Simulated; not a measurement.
# Cd6Lu2, PBE: a self-consistent calculation at fixed positions

Program: an electronic-structure code (development build), plane waves with its own PAW datasets. The cell is strained, with displaced atoms. It was generated, and needn't be a real material.

## Input

Lengths are in Å, energies in eV and positions fractional. Keys for the starting density, mixing and convergence are left out.

```yaml
crystal:
  lattice:
    - [3.541016, 5.203196, 0.056826]
    - [3.530357, -5.19596, 0.042485]
    - [-0.06636, -0.006506, -4.789568]
  atoms:
    - { symbol: Cd, position: [0.277906, 0.119454, 0.732968] }
    - { symbol: Cd, position: [0.669324, 0.885971, 0.261886] }
    - { symbol: Cd, position: [0.102051, 0.350877, 0.235966] }
    - { symbol: Cd, position: [0.903351, 0.716263, 0.736132] }
    - { symbol: Lu, position: [0.351028, 0.611531, 0.732479] }
    - { symbol: Lu, position: [0.649842, 0.353185, 0.265134] }
    - { symbol: Cd, position: [0.799109, 0.182313, 0.755776] }
    - { symbol: Cd, position: [0.197029, 0.854813, 0.239284] }
kpoints:
  mp_grid: { grid: [3, 3, 4], shift: [0.0, 0.5, 0.0] }
magnetization:
  spin_polarized: false
scf:
  occupations: { method: fermi_dirac }
  lower_state_search: "off"
hamiltonian:
  pseudopotentials: { kind: paw }
  xc: pbe
basis:
  ecutwfc: 420
```

## Result

- Free energy: -78992.5867 eV per cell, -9874.0733 eV per atom (its zero depends on the PAW datasets)
- Energy extrapolated to zero smearing: -78992.5415 eV per cell
- Valence electrons: 170
- k-points at the start of the run: 19
- Spin: not polarised

Electrons near each atom are the smooth valence density's integral over a sphere (radii in Å: Cd 1.40, Lu 1.40). The spheres may overlap, only waves up to 11 Å⁻¹ are summed, and the values aren't ionic charges.

| Atom | Electrons |
|---|---|
| Cd 1 | 18.88 |
| Cd 2 | 18.85 |
| Cd 3 | 18.89 |
| Cd 4 | 18.84 |
| Lu 5 | 22.84 |
| Lu 6 | 22.87 |
| Cd 7 | 18.87 |
| Cd 8 | 18.85 |

Long-wave Fourier components of the smooth valence density, as its integral over the cell times exp(-iG·r), in electrons:

| h k l | d, Å | Re | Im |
|---|---|---|---|
| 1 0 0 | 5.852 | 2.12 | -2.23 |
| 0 1 0 | 5.841 | 0.00 | -2.94 |
| 1 -1 0 | 5.200 | -10.2 | 1.73 |
| 0 0 1 | 4.788 | -5.63 | -0.07 |
| 1 0 -1 | 3.751 | -8.65 | -5.83 |
| 0 1 -1 | 3.743 | 9.30 | -0.96 |
| 0 1 1 | 3.664 | -7.21 | -2.25 |
| 1 0 1 | 3.662 | 15.8 | 3.43 |
| 1 1 0 | 3.535 | 14.8 | 2.95 |
| 1 -1 -1 | 3.527 | 1.34 | -9.88 |
| 1 -1 1 | 3.518 | -5.09 | 13.7 |
| 2 -1 0 | 3.115 | -0.09 | -13.1 |
| 1 -2 0 | 3.110 | 1.70 | -18.8 |
| 2 0 0 | 2.926 | -42.5 | -7.43 |

This state isn't known to be the ground state.
